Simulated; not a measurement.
# Al2Ti6, r2SCAN: a self-consistent calculation at fixed positions

Program: an electronic-structure code (development build), plane waves with its own PAW datasets. The cell matches entry 1545054 of the Crystallography Open Database, at 1.044 times its volume per atom.

## Input

Lengths are in Å, energies in eV and positions fractional. Keys for the starting density, mixing and convergence are left out.

```yaml
crystal:
  lattice:
    - [2.925855, 5.067738, 0.0]
    - [-5.851721, 0.0, 0.0]
    - [0.0, 0.0, 4.709769]
  atoms:
    - { symbol: Al, position: [0.6667, 0.3334, 0.25] }
    - { symbol: Al, position: [0.3333, 0.6667, 0.75] }
    - { symbol: Ti, position: [0.666, 0.833, 0.25] }
    - { symbol: Ti, position: [0.833, 0.666, 0.75] }
    - { symbol: Ti, position: [0.167, 0.833, 0.25] }
    - { symbol: Ti, position: [0.334, 0.167, 0.75] }
    - { symbol: Ti, position: [0.167, 0.334, 0.25] }
    - { symbol: Ti, position: [0.833, 0.167, 0.75] }
kpoints:
  mp_grid: { grid: [4, 4, 4], shift: [0.0, 0.0, 0.0] }
magnetization:
  spin_polarized: false
scf:
  occupations: { method: cold, width: 0.0439 }
  lower_state_search: "off"
hamiltonian:
  pseudopotentials: { kind: paw }
  xc: r2scan
basis:
  ecutwfc: 500
```

## Result

- Free energy: -16109.3381 eV per cell, -2013.6673 eV per atom (its zero depends on the PAW datasets)
- Energy extrapolated to zero smearing: -16109.3406 eV per cell
- Valence electrons: 78
- k-points at the start of the run: 21
- Spin: not polarised

Electrons near each atom are the smooth valence density's integral over a sphere (radii in Å: Al 1.40, Ti 1.40). The spheres may overlap, only waves up to 11 Å⁻¹ are summed, and the values aren't ionic charges.

| Atom | Electrons |
|---|---|
| Al 1 | 2.22 |
| Al 2 | 2.22 |
| Ti 3 | 10.85 |
| Ti 4 | 10.85 |
| Ti 5 | 10.85 |
| Ti 6 | 10.85 |
| Ti 7 | 10.85 |
| Ti 8 | 10.85 |

Long-wave Fourier components of the smooth valence density, as its integral over the cell times exp(-iG·r), in electrons:

| h k l | d, Å | Re | Im |
|---|---|---|---|
| 0 1 0 | 5.068 | 7.94 | 0.00 |
| 1 -1 0 | 5.068 | 7.94 | 0.00 |
| 1 0 0 | 5.068 | 7.94 | 0.00 |
| 0 1 1 | 3.450 | 12.5 | 0.00 |
| 0 1 -1 | 3.450 | -12.5 | 0.00 |
| 1 -1 1 | 3.450 | 12.5 | 0.00 |
| 1 -1 -1 | 3.450 | -12.5 | 0.00 |
| 1 0 1 | 3.450 | -12.5 | 0.00 |
| 1 0 -1 | 3.450 | 12.5 | 0.00 |
| 1 -2 0 | 2.926 | -13.2 | 0.00 |
| 1 1 0 | 2.926 | -13.2 | 0.00 |
| 2 -1 0 | 2.926 | -13.2 | 0.00 |
| 0 2 0 | 2.534 | -18.9 | 0.00 |
| 2 -2 0 | 2.534 | -18.9 | 0.00 |

This state isn't known to be the ground state.
